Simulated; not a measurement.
# O4K2Cr2, PBE +U: a self-consistent calculation at fixed positions

Program: an electronic-structure code (development build), plane waves with its own PAW datasets. The cell is a known structure type with other elements put in, at an estimated volume. It was generated, and needn't be a real material.

## Input

Lengths are in Å, energies in eV and positions fractional. Keys for the starting density, mixing and convergence are left out.

```yaml
crystal:
  lattice:
    - [3.828278, 0.0, 0.0]
    - [0.0, 3.828278, 0.0]
    - [0.0, 0.0, 7.943852]
  atoms:
    - { symbol: O, position: [0.75, 0.25, 0.0] }
    - { symbol: O, position: [0.25, 0.75, 0.0] }
    - { symbol: K, position: [0.25, 0.25, 0.6598] }
    - { symbol: K, position: [0.75, 0.75, 0.3402] }
    - { symbol: Cr, position: [0.25, 0.25, 0.0768], spin: 3, spin_axis: [0.32932, -0.51573, 0.79093] }
    - { symbol: Cr, position: [0.75, 0.75, 0.9232], spin: 3, spin_axis: [-0.02809, -0.08335, -0.99612] }
    - { symbol: O, position: [0.25, 0.25, 0.3188] }
    - { symbol: O, position: [0.75, 0.75, 0.6812] }
kpoints:
  mp_grid: { grid: [5, 5, 3], shift: [0.5, 0.5, 0.0] }
magnetization:
  noncollinear: true
  spin_orbit: false
scf:
  occupations: { method: fermi_dirac }
hamiltonian:
  pseudopotentials: { kind: paw }
  xc: pbe
  hubbard:
    projectors: all-electron-ortho-atomic
    sites: [{ species: Cr, l: d, u_eff: 4.58 }]
basis:
  ecutwfc: 420
```

## Result

- Free energy: -12097.8720 eV per cell, -1512.2340 eV per atom (its zero depends on the PAW datasets)
- Energy extrapolated to zero smearing: -12097.8627 eV per cell
- Valence electrons: 70
- k-points at the start of the run: 75
- Spin: spinor wavefunctions
- Total spin moment of the cell: about (0.0, 0.0, 0.0) μB

Electrons near each atom are the smooth valence density's integral over a sphere (radii in Å: O 0.95, K 1.40, Cr 1.40). The spheres may overlap, only waves up to 11 Å⁻¹ are summed, and the values aren't ionic charges. The spin moments are the program's own, under a smooth weight round each atom that overlaps its neighbours', so an atom can show some of a neighbour's spin and they needn't add up to the total.

| Atom | Electrons | Spin moment (x, y, z), μB |
|---|---|---|
| O 1 | 5.79 | 0.00, 0.00, 0.00 |
| O 2 | 5.79 | 0.00, 0.00, 0.00 |
| K 3 | 7.90 | 0.00, 0.00, -0.01 |
| K 4 | 7.90 | 0.00, 0.00, 0.01 |
| Cr 5 | 13.84 | 0.52, -0.62, 2.58 |
| Cr 6 | 13.84 | -0.52, 0.62, -2.58 |
| O 7 | 5.59 | 0.02, -0.02, 0.08 |
| O 8 | 5.59 | -0.02, 0.02, -0.08 |

Eigenvalues of the Hubbard occupation matrices (spin and orbital together):

- Cr 5 3d: 0.06 0.13 0.13 0.18 0.19 0.30 0.45 0.98 0.98 0.99
- Cr 6 3d: 0.06 0.13 0.13 0.18 0.19 0.30 0.45 0.98 0.98 0.99

Long-wave Fourier components of the smooth valence density, as its integral over the cell times exp(-iG·r), in electrons:

| h k l | d, Å | Re | Im |
|---|---|---|---|
| 0 0 1 | 7.944 | 20.8 | 0.00 |
| 0 0 2 | 3.972 | 10.2 | 0.00 |
| 0 1 1 | 3.449 | -8.79 | 0.00 |
| 0 1 -1 | 3.449 | 8.79 | 0.00 |
| 1 0 1 | 3.449 | -8.79 | 0.00 |
| 1 0 -1 | 3.449 | 8.79 | 0.00 |
| 0 1 2 | 2.756 | -16.4 | 0.00 |
| 0 1 -2 | 2.756 | 16.4 | 0.00 |
| 1 0 2 | 2.756 | -16.4 | 0.00 |
| 1 0 -2 | 2.756 | 16.4 | 0.00 |
| 1 1 0 | 2.707 | -26.4 | 0.00 |
| 1 -1 0 | 2.707 | 26.4 | 0.00 |
| 0 0 3 | 2.648 | 27.5 | 0.00 |
| 1 1 1 | 2.562 | 1.25 | 0.00 |

This state isn't known to be the ground state.
